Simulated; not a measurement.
# Ir2V2, a composed functional: a self-consistent calculation at fixed positions

Program: an electronic-structure code (development build), plane waves with its own PAW datasets. The cell is strained, with displaced atoms. It was generated, and needn't be a real material.

## Input

Lengths are in Å, energies in eV and positions fractional. Keys for the starting density, mixing and convergence are left out.

```yaml
crystal:
  lattice:
    - [2.908845, 3.313563, 0.057351]
    - [2.931113, -3.332651, -0.062263]
    - [0.002372, -0.049503, -2.792611]
  atoms:
    - { symbol: Ir, position: [0.297689, 0.799182, 0.482861] }
    - { symbol: Ir, position: [0.802435, 0.199007, 0.509395] }
    - { symbol: V, position: [0.258982, 0.274427, 0.930855] }
    - { symbol: V, position: [0.709833, 0.682624, 0.045218] }
kpoints:
  mp_grid: { grid: [4, 4, 6], shift: [0.5, 0.0, 0.0] }
magnetization:
  spin_polarized: false
scf:
  occupations: { method: fermi_dirac }
  lower_state_search: "off"
hamiltonian:
  pseudopotentials: { kind: paw }
  xc: { exchange: r2scan, correlation: pbe }
basis:
  ecutwfc: 500
```

## Result

- Free energy: -29728.1811 eV per cell, -7432.0453 eV per atom (its zero depends on the PAW datasets)
- Energy extrapolated to zero smearing: -29728.1169 eV per cell
- Valence electrons: 60
- k-points at the start of the run: 48
- Spin: not polarised

Electrons near each atom are the smooth valence density's integral over a sphere (radii in Å: Ir 1.40, V 1.40). The spheres may overlap, only waves up to 11 Å⁻¹ are summed, and the values aren't ionic charges.

| Atom | Electrons |
|---|---|
| Ir 1 | 16.40 |
| Ir 2 | 16.37 |
| V 3 | 12.82 |
| V 4 | 12.76 |

Long-wave Fourier components of the smooth valence density, as its integral over the cell times exp(-iG·r), in electrons:

| h k l | d, Å | Re | Im |
|---|---|---|---|
| 0 1 0 | 4.400 | 2.25 | -0.76 |
| 1 0 0 | 4.372 | -2.83 | -0.43 |
| 1 -1 0 | 3.321 | -1.85 | 5.90 |
| 1 1 0 | 2.920 | 3.35 | -9.14 |
| 0 0 1 | 2.791 | -3.74 | 0.68 |
| 0 1 1 | 2.384 | -2.46 | 0.10 |
| 1 0 -1 | 2.377 | -5.76 | -0.52 |
| 0 1 -1 | 2.331 | -13.8 | -0.38 |
| 1 0 1 | 2.329 | 1.33 | 0.89 |
| 0 2 0 | 2.200 | -20.9 | -2.93 |
| 2 0 0 | 2.186 | -22.3 | 5.45 |
| 1 -1 -1 | 2.175 | 24.1 | -5.65 |
| 1 -1 1 | 2.100 | 21.4 | -2.90 |
| 1 -2 0 | 2.075 | -11.6 | 3.16 |

This state isn't known to be the ground state.
